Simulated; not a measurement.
# Ga4As4, a composed functional: a self-consistent calculation at fixed positions

Program: an electronic-structure code (development build), plane waves with its own PAW datasets. The cell is a slab in vacuum. It was generated, and needn't be a real material.

## Input

Lengths are in Å, energies in eV and positions fractional. Keys for the starting density, mixing and convergence are left out.

```yaml
crystal:
  lattice:
    - [3.95958, 0.0, 0.0]
    - [1.978155, 3.428386, 0.0]
    - [0.0, 0.0, 29.21030012]
  atoms:
    - { symbol: Ga, position: [0.274568, 0.3057, 0.38085369] }
    - { symbol: Ga, position: [0.621737, 0.634991, 0.48488642] }
    - { symbol: Ga, position: [0.963802, 0.985071, 0.59926389] }
    - { symbol: Ga, position: [0.306901, 0.286561, 0.70900676] }
    - { symbol: As, position: [0.300402, 0.278551, 0.29099325] }
    - { symbol: As, position: [0.644203, 0.610887, 0.40349881] }
    - { symbol: As, position: [0.95664, 0.95629, 0.5134929] }
    - { symbol: As, position: [0.297063, 0.310565, 0.62592293] }
kpoints:
  mp_grid: { grid: [5, 5, 1], shift: [0.0, 0.0, 0.0] }
magnetization:
  spin_polarized: false
scf:
  occupations: { method: fermi_dirac }
  lower_state_search: "off"
hamiltonian:
  pseudopotentials: { kind: paw }
  xc: { exchange: r2scan, correlation: pbesol }
efield:
  axis: 3
  dipole_correction: true
basis:
  ecutwfc: 500
```

## Result

- Free energy: -34661.7285 eV per cell, -4332.7161 eV per atom (its zero depends on the PAW datasets)
- Energy extrapolated to zero smearing: -34661.6798 eV per cell
- Valence electrons: 112
- k-points at the start of the run: 13
- Spin: not polarised

Electrons near each atom are the smooth valence density's integral over a sphere (radii in Å: Ga 1.40, As 1.40). The spheres may overlap, only waves up to 11 Å⁻¹ are summed, and the values aren't ionic charges.

| Atom | Electrons |
|---|---|
| Ga 1 | 12.24 |
| Ga 2 | 12.23 |
| Ga 3 | 12.15 |
| Ga 4 | 11.64 |
| As 5 | 13.54 |
| As 6 | 14.41 |
| As 7 | 14.30 |
| As 8 | 14.37 |

Long-wave Fourier components of the smooth valence density, as its integral over the cell times exp(-iG·r), in electrons:

| h k l | d, Å | Re | Im |
|---|---|---|---|
| 0 0 1 | 29.210 | -77.5 | -1.04 |
| 0 0 2 | 14.605 | 13.1 | 0.58 |
| 0 0 3 | 9.737 | 18.0 | -0.25 |
| 0 0 4 | 7.303 | -8.24 | 2.14 |
| 0 0 5 | 5.842 | -2.62 | -4.57 |
| 0 0 6 | 4.868 | -2.47 | 3.53 |
| 0 0 7 | 4.173 | -1.88 | 1.56 |
| 0 0 8 | 3.651 | 31.4 | -6.38 |
| 1 0 0 | 3.430 | -5.25 | -19.0 |
| 0 1 0 | 3.428 | -6.16 | -21.3 |
| 1 1 0 | 3.428 | -16.9 | 10.2 |
| 1 0 1 | 3.406 | 3.28 | 10.5 |
| 1 0 -1 | 3.406 | -4.43 | -8.77 |
| 0 1 1 | 3.405 | 5.15 | 13.2 |

This state isn't known to be the ground state.
